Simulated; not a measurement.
# Pb2Rh2, HSE06: a self-consistent calculation at fixed positions

Program: an electronic-structure code (development build), plane waves with its own PAW datasets. The cell is a known structure type with other elements put in, at an estimated volume. It was generated, and needn't be a real material.

## Input

Lengths are in Å, energies in eV and positions fractional. Keys for the starting density, mixing and convergence are left out.

```yaml
crystal:
  lattice:
    - [3.990795, 0.0, 0.0]
    - [-1.995397, 3.45613, 0.0]
    - [0.0, 0.0, 5.562926]
  atoms:
    - { symbol: Pb, position: [0.3333, 0.6667, 0.25] }
    - { symbol: Pb, position: [0.6666, 0.3333, 0.75] }
    - { symbol: Rh, position: [0.0, 0.0, 0.0] }
    - { symbol: Rh, position: [0.0, 0.0, 0.5] }
kpoints:
  mp_grid: { grid: [3, 3, 2], shift: [0, 0, 0] }
magnetization:
  spin_polarized: false
scf:
  occupations: { method: cold, width: 0.1587 }
hamiltonian:
  pseudopotentials: { kind: paw }
  xc: hse06
basis:
  ecutwfc: 420
```

## Result

The hybrid ran on the mesh above. Its free energy and density were then corrected to a 5×5×3 mesh, by adding the change that a PBE run showed between the two meshes.

- Free energy: -36630.4011 eV per cell, -9157.6003 eV per atom (its zero depends on the PAW datasets)
- Valence electrons: 62
- k-points at the start of the run: 8
- Spin: not polarised

Electrons near each atom are the smooth valence density's integral over a sphere (radii in Å: Pb 1.40, Rh 1.40). The spheres may overlap, only waves up to 11 Å⁻¹ are summed, and the values aren't ionic charges.

| Atom | Electrons |
|---|---|
| Pb 1 | 12.24 |
| Pb 2 | 12.24 |
| Rh 3 | 16.54 |
| Rh 4 | 16.54 |

Long-wave Fourier components of the smooth valence density, as the integral over the cell of the density times exp(-iG·r), in electrons:

| h k l | d, Å | Re | Im |
|---|---|---|---|
| 0 1 0 | 3.456 | 15.4 | 0.00 |
| 1 0 0 | 3.456 | 15.4 | 0.00 |
| 1 -1 0 | 3.456 | 15.4 | 0.00 |
| 0 1 1 | 2.936 | 12.6 | 0.00 |
| 0 1 -1 | 2.936 | -12.6 | 0.00 |
| 1 0 1 | 2.936 | -12.6 | 0.00 |
| 1 0 -1 | 2.936 | 12.6 | 0.00 |
| 1 -1 1 | 2.936 | 12.6 | 0.00 |
| 1 -1 -1 | 2.936 | -12.6 | 0.00 |
| 0 0 2 | 2.781 | 6.28 | 0.00 |
| 0 1 2 | 2.167 | 19.9 | 0.00 |
| 0 1 -2 | 2.167 | 19.9 | 0.00 |
| 1 0 2 | 2.167 | 20.0 | 0.00 |
| 1 0 -2 | 2.167 | 20.0 | 0.00 |

This state isn't known to be the ground state.
